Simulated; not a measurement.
# LaNb2P2O8V, r2SCAN: a self-consistent calculation at fixed positions

Program: an electronic-structure code (development build), plane waves with its own PAW datasets. The cell is a crystal's, with a point defect. It was generated, and needn't be a real material.

## Input

Lengths are in Å, energies in eV and positions fractional. Keys for the starting density, mixing and convergence are left out.

```yaml
crystal:
  lattice:
    - [5.380514, 0.043308, -0.013527]
    - [2.197144, 5.75661, -0.176746]
    - [0.438439, 2.004575, 6.835057]
  atoms:
    - { symbol: La, position: [0.490428, 0.024941, 0.501456] }
    - { symbol: Nb, position: [0.21968, 0.731946, 0.206986] }
    - { symbol: Nb, position: [0.785921, 0.251499, 0.820912] }
    - { symbol: P, position: [0.869856, 0.338845, 0.295434] }
    - { symbol: P, position: [0.123975, 0.670743, 0.724964] }
    - { symbol: O, position: [0.142687, 0.311178, 0.331726] }
    - { symbol: O, position: [0.83163, 0.683358, 0.650759] }
    - { symbol: O, position: [0.758767, 0.218336, 0.494853] }
    - { symbol: O, position: [0.275045, 0.7494, 0.518297] }
    - { symbol: O, position: [0.901603, 0.16941, 0.133292] }
    - { symbol: O, position: [0.097362, 0.811098, 0.885378] }
    - { symbol: O, position: [0.681033, 0.632292, 0.16798] }
    - { symbol: O, position: [0.309076, 0.38059, 0.833102] }
    - { symbol: V, position: [0.634355, 0.948328, 0.069206] }
kpoints:
  mp_grid: { grid: [4, 3, 3], shift: [0.5, 0.0, 0.5] }
magnetization:
  spin_polarized: false
scf:
  occupations: { method: cold, width: 0.1422 }
  lower_state_search: "off"
hamiltonian:
  pseudopotentials: { kind: paw }
  xc: r2scan
basis:
  ecutwfc: 500
```

## Result

- Free energy: -24374.5075 eV per cell, -1741.0362 eV per atom (its zero depends on the PAW datasets)
- Energy extrapolated to zero smearing: -24374.5103 eV per cell
- Valence electrons: 108
- k-points at the start of the run: 18
- Spin: not polarised

Electrons near each atom are the smooth valence density's integral over a sphere (radii in Å: La 1.40, Nb 1.40, P 1.39, O 0.95, V 1.40). The spheres may overlap, only waves up to 11 Å⁻¹ are summed, and the values aren't ionic charges.

| Atom | Electrons |
|---|---|
| La 1 | 8.42 |
| Nb 2 | 11.05 |
| Nb 3 | 11.12 |
| P 4 | 8.28 |
| P 5 | 7.66 |
| O 6 | 6.06 |
| O 7 | 5.80 |
| O 8 | 5.89 |
| O 9 | 5.80 |
| O 10 | 5.74 |
| O 11 | 5.84 |
| O 12 | 5.79 |
| O 13 | 5.70 |
| V 14 | 12.38 |

Long-wave Fourier components of the smooth valence density, as its integral over the cell times exp(-iG·r), in electrons:

| h k l | d, Å | Re | Im |
|---|---|---|---|
| 0 0 1 | 6.893 | 4.38 | -5.82 |
| 0 1 0 | 5.556 | 7.47 | 3.03 |
| 1 0 0 | 5.008 | 4.13 | 8.07 |
| 0 1 1 | 4.983 | 8.63 | -1.08 |
| 1 1 0 | 4.647 | 9.16 | 6.18 |
| 1 1 1 | 4.216 | -8.26 | 8.73 |
| 1 0 -1 | 4.122 | 5.54 | 5.10 |
| 1 0 1 | 3.985 | -1.61 | 9.18 |
| 0 1 -1 | 3.874 | -0.82 | 6.54 |
| 1 1 -1 | 3.570 | 13.7 | 1.90 |
| 0 0 2 | 3.446 | -3.53 | -5.82 |
| 0 1 2 | 3.329 | 38.2 | -5.91 |
| 1 -1 0 | 3.191 | -22.5 | 10.9 |
| 1 -1 -1 | 3.101 | -5.61 | 5.59 |

This state isn't known to be the ground state.
